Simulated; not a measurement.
# PbTiO3, a composed functional: a self-consistent calculation at fixed positions

Program: an electronic-structure code (development build), plane waves with its own PAW datasets. The cell matches entry 2107533 of the Crystallography Open Database, at 1.030 times its volume per atom.

## Input

Lengths are in Å, energies in eV and positions fractional. Keys for the starting density, mixing and convergence are left out.

```yaml
crystal:
  lattice:
    - [4.00895317, 0.0, 0.0]
    - [0.0, 4.00895317, 0.0]
    - [0.0, 0.0, 4.00895317]
  atoms:
    - { symbol: Pb, position: [0.0, 0.0, 0.0], spin: 0.0 }
    - { symbol: Ti, position: [0.5, 0.5, 0.5], spin: 1.0 }
    - { symbol: O, position: [0.0, 0.5, 0.5], spin: 0.0 }
    - { symbol: O, position: [0.5, 0.0, 0.5], spin: 0.0 }
    - { symbol: O, position: [0.5, 0.5, 0.0], spin: 0.0 }
kpoints:
  mp_grid: { grid: [3, 3, 3], shift: [0, 0, 0] }
magnetization:
  spin_polarized: true
scf:
  occupations: { method: fermi_dirac }
hamiltonian:
  pseudopotentials: { kind: paw }
  xc:
    exchange: pbe
    correlation: pbe
    exx: { coeff: 0.415, omega: 0.3 }
basis:
  ecutwfc: 420
```

## Result

The hybrid ran on the mesh above. Its free energy and density were then corrected to a 5×5×5 mesh, by adding the change that a PBE run showed between the two meshes.

- Free energy: -16116.3211 eV per cell, -3223.2642 eV per atom (its zero depends on the PAW datasets)
- Valence electrons: 44
- k-points at the start of the run: 4
- Spin: collinear, with every site's spin moment under 0.01 μB

Electrons near each atom are the smooth valence density's integral over a sphere (radii in Å: Pb 1.40, Ti 1.40, O 0.95). The spheres may overlap, only waves up to 11 Å⁻¹ are summed, and the values aren't ionic charges.

| Atom | Electrons |
|---|---|
| Pb 1 | 11.71 |
| Ti 2 | 11.46 |
| O 3 | 5.73 |
| O 4 | 5.73 |
| O 5 | 5.73 |

Long-wave Fourier components of the smooth valence density, as its integral over the cell times exp(-iG·r), in electrons:

| h k l | d, Å | Re | Im |
|---|---|---|---|
| 0 0 1 | 4.009 | -4.29 | 0.00 |
| 0 1 0 | 4.009 | -4.29 | 0.00 |
| 1 0 0 | 4.009 | -4.29 | 0.00 |
| 0 1 1 | 2.835 | 9.33 | 0.00 |
| 0 1 -1 | 2.835 | 9.33 | 0.00 |
| 1 0 1 | 2.835 | 9.33 | 0.00 |
| 1 0 -1 | 2.835 | 9.33 | 0.00 |
| 1 1 0 | 2.835 | 9.33 | 0.00 |
| 1 -1 0 | 2.835 | 9.33 | 0.00 |
| 1 1 1 | 2.315 | 10.9 | 0.00 |
| 1 1 -1 | 2.315 | 10.9 | 0.00 |
| 1 -1 1 | 2.315 | 10.9 | 0.00 |
| 1 -1 -1 | 2.315 | 10.9 | 0.00 |
| 0 0 2 | 2.005 | 18.2 | 0.00 |

This state isn't known to be the ground state.
